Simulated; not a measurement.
# TbGe2Co2, PBE: a self-consistent calculation at fixed positions

Program: an electronic-structure code (development build), plane waves with its own PAW datasets. The cell matches entry 1006161 of the Crystallography Open Database, at 0.982 times its volume per atom.

## Input

Lengths are in Å, energies in eV and positions fractional. Keys for the starting density, mixing and convergence are left out.

```yaml
crystal:
  lattice:
    - [-1.97721447, 1.97721447, 5.02030606]
    - [1.97721447, -1.97721447, 5.02030606]
    - [1.97721447, 1.97721447, -5.02030606]
  atoms:
    - { symbol: Tb, position: [0.0, 0.0, 0.0], spin: 6.0 }
    - { symbol: Ge, position: [0.3725, 0.3725, 0.0] }
    - { symbol: Ge, position: [0.6275, 0.6275, 0.0] }
    - { symbol: Co, position: [0.75, 0.25, 0.5], spin: -3.0 }
    - { symbol: Co, position: [0.25, 0.75, 0.5], spin: 3.0 }
kpoints:
  mp_grid: { grid: [5, 5, 6], shift: [0.0, 0.0, 0.5] }
magnetization:
  spin_polarized: true
scf:
  occupations: { method: fermi_dirac, width: 0.0596 }
hamiltonian:
  pseudopotentials: { kind: paw }
  xc: pbe
basis:
  ecutwfc: 420
```

## Result

- Free energy: -28788.9622 eV per cell, -5757.7924 eV per atom (its zero depends on the PAW datasets)
- Energy extrapolated to zero smearing: -28788.9169 eV per cell
- Valence electrons: 81
- k-points at the start of the run: 75 (the crystal's symmetry wasn't imposed)
- Spin: collinear
- Total spin moment of the cell: about 6.1 μB

Electrons near each atom are the smooth valence density's integral over a sphere (radii in Å: Tb 1.40, Ge 1.40, Co 1.39). The spheres may overlap, only waves up to 11 Å⁻¹ are summed, and the values aren't ionic charges. The spin moments are the program's own, from other spheres that don't overlap.

| Atom | Electrons | Spin moment, μB |
|---|---|---|
| Tb 1 | 16.83 | 5.87 |
| Ge 2 | 13.43 | -0.01 |
| Ge 3 | 13.43 | -0.01 |
| Co 4 | 16.92 | 0.12 |
| Co 5 | 16.92 | 0.12 |

Long-wave Fourier components of the smooth valence density, as its integral over the cell times exp(-iG·r), in electrons:

| h k l | d, Å | Re | Im |
|---|---|---|---|
| 1 1 -1 | 5.020 | -15.7 | 0.00 |
| 0 1 -1 | 3.679 | -1.70 | 0.00 |
| 0 1 0 | 3.679 | -1.70 | 0.00 |
| 1 0 0 | 3.679 | -1.70 | 0.00 |
| 1 0 -1 | 3.679 | -1.70 | 0.00 |
| 0 0 1 | 2.796 | 5.07 | 0.00 |
| 1 -1 0 | 2.796 | 5.07 | 0.00 |
| 1 2 -2 | 2.555 | 23.0 | 0.00 |
| 1 2 -1 | 2.555 | 23.0 | 0.00 |
| 2 1 -2 | 2.555 | 23.0 | 0.00 |
| 2 1 -1 | 2.555 | 23.0 | 0.00 |
| 2 2 -2 | 2.510 | 15.1 | 0.00 |
| 0 2 -1 | 2.443 | 31.3 | 0.00 |
| 1 1 0 | 2.443 | 31.3 | 0.00 |

This state isn't known to be the ground state. An open f shell has many self-consistent states, and a run often ends in a higher one.
